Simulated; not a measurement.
# H3Ba2Ga4, r2SCAN: a self-consistent calculation at fixed positions

Program: an electronic-structure code (development build), plane waves with its own PAW datasets. The cell is a crystal's, with a point defect. It was generated, and needn't be a real material.

## Input

Lengths are in Å, energies in eV and positions fractional. Keys for the starting density, mixing and convergence are left out.

```yaml
crystal:
  lattice:
    - [2.292221, 3.89921, -5.05978]
    - [-2.372133, 3.975423, 0.024076]
    - [2.213224, 3.913752, 5.03491]
  atoms:
    - { symbol: H, position: [0.103885, 0.322526, 0.207413] }
    - { symbol: H, position: [0.612985, 0.327897, 0.740646] }
    - { symbol: H, position: [0.385313, 0.690213, 0.263121] }
    - { symbol: Ba, position: [0.006523, 0.992647, 0.016156] }
    - { symbol: Ba, position: [0.48764, 0.995022, 0.510684] }
    - { symbol: Ga, position: [0.443319, 0.323575, 0.898372] }
    - { symbol: Ga, position: [0.925417, 0.335019, 0.3921] }
    - { symbol: Ga, position: [0.067905, 0.667233, 0.59953] }
    - { symbol: Ga, position: [0.563457, 0.700411, 0.08303] }
kpoints:
  mp_grid: { grid: [3, 5, 3], shift: [0.5, 0.5, 0.5] }
magnetization:
  spin_polarized: false
scf:
  occupations: { method: gaussian, width: 0.016 }
  lower_state_search: "off"
hamiltonian:
  pseudopotentials: { kind: paw }
  xc: r2scan
basis:
  ecutwfc: 500
```

## Result

- Free energy: -27142.0110 eV per cell, -3015.7790 eV per atom (its zero depends on the PAW datasets)
- Energy extrapolated to zero smearing: -27142.0103 eV per cell
- Valence electrons: 75
- k-points at the start of the run: 23
- Spin: not polarised

Electrons near each atom are the smooth valence density's integral over a sphere (radii in Å: H 0.66, Ba 1.40, Ga 1.40). The spheres may overlap, only waves up to 11 Å⁻¹ are summed, and the values aren't ionic charges.

| Atom | Electrons |
|---|---|
| H 1 | 0.65 |
| H 2 | 0.69 |
| H 3 | 0.66 |
| Ba 4 | 7.36 |
| Ba 5 | 7.35 |
| Ga 6 | 12.15 |
| Ga 7 | 11.99 |
| Ga 8 | 11.92 |
| Ga 9 | 12.07 |

Long-wave Fourier components of the smooth valence density, as its integral over the cell times exp(-iG·r), in electrons:

| h k l | d, Å | Re | Im |
|---|---|---|---|
| 1 0 0 | 6.244 | -1.26 | -0.58 |
| 0 0 1 | 6.171 | 1.03 | -0.49 |
| 1 0 -1 | 5.047 | -29.2 | 3.73 |
| 0 1 1 | 4.223 | 2.19 | -0.23 |
| 1 1 0 | 4.190 | -0.65 | -1.04 |
| 0 1 0 | 4.040 | -9.05 | 0.40 |
| 1 1 1 | 3.940 | -13.6 | 0.35 |
| 1 0 1 | 3.936 | -12.6 | -2.31 |
| 1 -1 -1 | 3.178 | 14.8 | 0.73 |
| 1 1 -1 | 3.131 | 30.6 | -1.48 |
| 2 0 0 | 3.122 | 32.8 | -0.52 |
| 0 1 2 | 3.109 | 33.4 | 0.90 |
| 2 0 -1 | 3.107 | -0.41 | -3.00 |
| 2 1 0 | 3.102 | 18.2 | 0.20 |

This state isn't known to be the ground state.
